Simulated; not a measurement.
# Na4O4Pt2, PBE: a self-consistent calculation at fixed positions

Program: an electronic-structure code (development build), plane waves with its own PAW datasets. The cell is strained, with displaced atoms. It was generated, and needn't be a real material.

## Input

Lengths are in Å, energies in eV and positions fractional. Keys for the starting density, mixing and convergence are left out.

```yaml
crystal:
  lattice:
    - [-2.267416, 1.473362, 5.080187]
    - [4.615669, -0.021611, 0.045687]
    - [-0.029403, 6.301913, -0.146935]
  atoms:
    - { symbol: Na, position: [0.653995, 0.330475, 0.843686] }
    - { symbol: Na, position: [0.658284, 0.324471, 0.3392] }
    - { symbol: Na, position: [0.360912, 0.648867, 0.645596] }
    - { symbol: Na, position: [0.37836, 0.721481, 0.14838] }
    - { symbol: O, position: [0.715626, 0.885579, 0.316957] }
    - { symbol: O, position: [0.71593, 0.865541, 0.831994] }
    - { symbol: O, position: [0.276746, 0.142738, 0.192624] }
    - { symbol: O, position: [0.280327, 0.132166, 0.682186] }
    - { symbol: Pt, position: [0.010384, 0.996845, 0.988902] }
    - { symbol: Pt, position: [0.981517, 0.959495, 0.518967] }
kpoints:
  mp_grid: { grid: [4, 4, 3], shift: [0.0, 0.0, 0.5] }
magnetization:
  spin_polarized: false
scf:
  occupations: { method: fermi_dirac }
  lower_state_search: "off"
hamiltonian:
  pseudopotentials: { kind: paw }
  xc: pbe
basis:
  ecutwfc: 420
```

## Result

- Free energy: -33261.4667 eV per cell, -3326.1467 eV per atom (its zero depends on the PAW datasets)
- Energy extrapolated to zero smearing: -33261.4654 eV per cell
- Valence electrons: 96
- k-points at the start of the run: 26
- Spin: not polarised

Electrons near each atom are the smooth valence density's integral over a sphere (radii in Å: Na 1.40, O 0.95, Pt 1.40). The spheres may overlap, only waves up to 11 Å⁻¹ are summed, and the values aren't ionic charges.

| Atom | Electrons |
|---|---|
| Na 1 | 8.37 |
| Na 2 | 8.41 |
| Na 3 | 8.38 |
| Na 4 | 8.45 |
| O 5 | 5.58 |
| O 6 | 5.63 |
| O 7 | 5.56 |
| O 8 | 5.61 |
| Pt 9 | 16.98 |
| Pt 10 | 16.92 |

Long-wave Fourier components of the smooth valence density, as the integral over the cell of the density times exp(-iG·r), in electrons:

| h k l | d, Å | Re | Im |
|---|---|---|---|
| 0 0 1 | 6.098 | 0.28 | 2.31 |
| 1 0 0 | 5.135 | 5.90 | 2.27 |
| 1 0 1 | 4.534 | 0.18 | 1.79 |
| 0 1 0 | 4.239 | 28.5 | 3.33 |
| 1 -1 0 | 4.180 | 26.3 | -2.00 |
| 1 -1 1 | 3.651 | -0.33 | 4.78 |
| 0 1 1 | 3.641 | 1.84 | -2.24 |
| 1 0 -1 | 3.514 | -0.81 | -3.84 |
| 0 1 -1 | 3.340 | 1.85 | -0.90 |
| 1 -1 -1 | 3.276 | -0.90 | -4.06 |
| 0 0 2 | 3.049 | 0.75 | -0.88 |
| 1 0 2 | 2.973 | -3.30 | 0.21 |
| 1 1 0 | 2.775 | 29.2 | 0.64 |
| 1 1 1 | 2.737 | -2.63 | -3.21 |

This state isn't known to be the ground state.
